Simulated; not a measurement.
# ZnSb, PBEsol: a self-consistent calculation at fixed positions

Program: an electronic-structure code (development build), plane waves with its own PAW datasets. The cell is a known structure type with other elements put in, then strained and with its atoms displaced. It was generated, and needn't be a real material.

## Input

Lengths are in Å, energies in eV and positions fractional. Keys for the starting density, mixing and convergence are left out.

```yaml
crystal:
  lattice:
    - [-0.12034, 2.771156, 2.781342]
    - [2.627852, -0.164286, 2.825288]
    - [2.567454, 2.754703, -0.103887]
  atoms:
    - { symbol: Zn, position: [0.999128, 0.980894, 0.017956] }
    - { symbol: Sb, position: [0.256718, 0.285098, 0.209584] }
kpoints:
  mp_grid: { grid: [6, 5, 6], shift: [0.5, 0.0, 0.0] }
magnetization:
  spin_polarized: false
scf:
  occupations: { method: cold, width: 0.133 }
  lower_state_search: "off"
hamiltonian:
  pseudopotentials: { kind: paw }
  xc: pbesol
basis:
  ecutwfc: 420
```

## Result

- Free energy: -9687.9153 eV per cell, -4843.9576 eV per atom (its zero depends on the PAW datasets)
- Energy extrapolated to zero smearing: -9687.9153 eV per cell
- Valence electrons: 27
- k-points at the start of the run: 90
- Spin: not polarised

Electrons near each atom are the smooth valence density's integral over a sphere (radii in Å: Zn 1.40, Sb 1.40). The spheres may overlap, only waves up to 11 Å⁻¹ are summed, and the values aren't ionic charges.

| Atom | Electrons |
|---|---|
| Zn 1 | 11.88 |
| Sb 2 | 13.43 |

Long-wave Fourier components of the smooth valence density, as its integral over the cell times exp(-iG·r), in electrons:

| h k l | d, Å | Re | Im |
|---|---|---|---|
| 0 1 0 | 3.311 | 6.71 | -8.28 |
| 1 0 0 | 3.252 | 8.40 | -9.40 |
| 0 0 1 | 3.213 | 11.1 | -10.1 |
| 1 1 1 | 3.063 | 8.59 | 9.11 |
| 1 1 0 | 2.852 | -0.10 | 3.22 |
| 1 0 1 | 2.837 | -0.18 | -2.67 |
| 0 1 1 | 2.653 | -0.14 | -0.22 |
| 0 1 -1 | 2.067 | 11.7 | -1.26 |
| 1 -1 0 | 2.006 | 12.0 | 0.31 |
| 1 0 -1 | 1.966 | 11.7 | -0.94 |
| 2 1 1 | 1.960 | 11.9 | -0.19 |
| 1 2 1 | 1.919 | 11.4 | -0.46 |
| 1 1 2 | 1.877 | 11.2 | 0.71 |
| 1 -1 1 | 1.756 | 7.50 | -5.73 |

This state isn't known to be the ground state.
